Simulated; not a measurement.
# Sn4Au4Mg4, r2SCAN: a self-consistent calculation at fixed positions

Program: an electronic-structure code (development build), plane waves with its own PAW datasets. The cell is a slab in vacuum. It was generated, and needn't be a real material.

## Input

Lengths are in Å, energies in eV and positions fractional. Keys for the starting density, mixing and convergence are left out.

```yaml
crystal:
  lattice:
    - [4.516168, 0.0, 0.0]
    - [0.09155, -4.536288, 0.0]
    - [0.0, 0.0, 28.20860194]
  atoms:
    - { symbol: Sn, position: [0.112245, 0.089954, 0.30132653] }
    - { symbol: Sn, position: [0.668181, 0.586971, 0.41638307] }
    - { symbol: Sn, position: [0.108594, 0.197217, 0.5299556] }
    - { symbol: Sn, position: [0.622257, 0.618593, 0.62761821] }
    - { symbol: Au, position: [0.655899, 0.116706, 0.35519128] }
    - { symbol: Au, position: [0.077917, 0.586062, 0.46571919] }
    - { symbol: Au, position: [0.587444, 0.180527, 0.57954018] }
    - { symbol: Au, position: [0.053788, 0.669206, 0.69867348] }
    - { symbol: Mg, position: [0.619392, 0.610718, 0.30938019] }
    - { symbol: Mg, position: [0.153046, 0.149317, 0.42630434] }
    - { symbol: Mg, position: [0.658532, 0.672898, 0.53955935] }
    - { symbol: Mg, position: [0.110362, 0.142415, 0.64464508] }
kpoints:
  mp_grid: { grid: [4, 4, 1], shift: [0.0, 0.5, 0.0] }
magnetization:
  spin_polarized: false
scf:
  occupations: { method: fermi_dirac }
  lower_state_search: "off"
hamiltonian:
  pseudopotentials: { kind: paw }
  xc: r2scan
efield:
  axis: 3
  dipole_correction: true
basis:
  ecutwfc: 500
```

## Result

- Free energy: -84512.9320 eV per cell, -7042.7443 eV per atom (its zero depends on the PAW datasets)
- Energy extrapolated to zero smearing: -84512.8703 eV per cell
- Valence electrons: 172
- k-points at the start of the run: 8
- Spin: not polarised

Electrons near each atom are the smooth valence density's integral over a sphere (radii in Å: Sn 1.40, Au 1.40, Mg 1.40). The spheres may overlap, only waves up to 11 Å⁻¹ are summed, and the values aren't ionic charges.

| Atom | Electrons |
|---|---|
| Sn 1 | 12.23 |
| Sn 2 | 12.50 |
| Sn 3 | 12.45 |
| Sn 4 | 12.47 |
| Au 5 | 18.08 |
| Au 6 | 18.31 |
| Au 7 | 18.29 |
| Au 8 | 17.77 |
| Mg 9 | 8.90 |
| Mg 10 | 9.19 |
| Mg 11 | 9.20 |
| Mg 12 | 8.85 |

Long-wave Fourier components of the smooth valence density, as its integral over the cell times exp(-iG·r), in electrons:

| h k l | d, Å | Re | Im |
|---|---|---|---|
| 0 0 1 | 28.209 | -121 | -2.95 |
| 0 0 2 | 14.104 | 20.5 | 0.68 |
| 0 0 3 | 9.403 | 33.7 | 4.83 |
| 0 0 4 | 7.052 | -17.4 | -6.79 |
| 0 0 5 | 5.642 | -13.0 | 2.00 |
| 0 0 6 | 4.701 | 7.47 | 5.14 |
| 0 1 0 | 4.536 | -7.29 | -6.38 |
| 1 0 0 | 4.515 | 10.4 | 11.9 |
| 0 1 1 | 4.479 | -5.06 | -2.97 |
| 0 1 -1 | 4.479 | 21.2 | 21.4 |
| 1 0 1 | 4.458 | 4.40 | -0.63 |
| 1 0 -1 | 4.458 | -11.4 | -19.3 |
| 0 1 2 | 4.318 | -6.29 | -5.50 |
| 0 1 -2 | 4.318 | -14.5 | -15.3 |

This state isn't known to be the ground state.
